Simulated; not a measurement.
# K4I4, LDA: a self-consistent calculation at fixed positions

Program: an electronic-structure code (development build), plane waves with its own PAW datasets. The cell is strained, with displaced atoms. It was generated, and needn't be a real material.

## Input

Lengths are in Å, energies in eV and positions fractional. Keys for the starting density, mixing and convergence are left out.

```yaml
crystal:
  lattice:
    - [-6.845999, -0.020446, -0.019107]
    - [0.019107, -0.001419, 6.866852]
    - [3.452999, 6.892828, 3.441561]
  atoms:
    - { symbol: K, position: [0.98746, 0.011491, 0.002153] }
    - { symbol: K, position: [0.519421, 0.473172, 0.021926] }
    - { symbol: K, position: [0.744821, 0.752488, 0.490982] }
    - { symbol: K, position: [0.228832, 0.23496, 0.493212] }
    - { symbol: I, position: [0.725737, 0.246801, 0.487014] }
    - { symbol: I, position: [0.236302, 0.7513, 0.503513] }
    - { symbol: I, position: [0.985207, 0.486841, 0.008879] }
    - { symbol: I, position: [0.5055, 0.012523, 0.008777] }
kpoints:
  mp_grid: { grid: [3, 3, 3], shift: [0.0, 0.0, 0.0] }
magnetization:
  spin_polarized: false
scf:
  occupations: { method: fermi_dirac }
  lower_state_search: "off"
hamiltonian:
  pseudopotentials: { kind: paw }
  xc: lda
basis:
  ecutwfc: 420
```

## Result

- Free energy: -35420.2076 eV per cell, -4427.5260 eV per atom (its zero depends on the PAW datasets)
- Energy extrapolated to zero smearing: -35420.2076 eV per cell
- Valence electrons: 104
- k-points at the start of the run: 14
- Spin: not polarised

Electrons near each atom are the smooth valence density's integral over a sphere (radii in Å: K 1.40, I 1.40). The spheres may overlap, only waves up to 11 Å⁻¹ are summed, and the values aren't ionic charges.

| Atom | Electrons |
|---|---|
| K 1 | 7.83 |
| K 2 | 7.85 |
| K 3 | 7.83 |
| K 4 | 7.83 |
| I 5 | 15.15 |
| I 6 | 15.14 |
| I 7 | 15.15 |
| I 8 | 15.15 |

Long-wave Fourier components of the smooth valence density, as its integral over the cell times exp(-iG·r), in electrons:

| h k l | d, Å | Re | Im |
|---|---|---|---|
| 0 0 1 | 6.883 | -0.04 | -4.56 |
| 0 1 0 | 6.146 | 1.33 | -4.17 |
| 1 0 -1 | 6.144 | -1.61 | 2.42 |
| 0 1 1 | 6.144 | -2.85 | -3.42 |
| 1 0 0 | 6.115 | -0.26 | 3.34 |
| 1 -1 -1 | 4.862 | -0.19 | 0.19 |
| 1 1 0 | 4.835 | 0.23 | 1.29 |
| 1 -1 -2 | 3.978 | -24.8 | -4.47 |
| 1 1 -1 | 3.965 | -24.8 | -2.35 |
| 1 -1 0 | 3.964 | -25.2 | -3.80 |
| 1 1 1 | 3.948 | -24.5 | -1.72 |
| 1 0 -2 | 3.822 | 2.31 | 1.36 |
| 0 1 -1 | 3.816 | 0.54 | -4.16 |
| 0 1 2 | 3.814 | 3.14 | -1.64 |

This state isn't known to be the ground state.
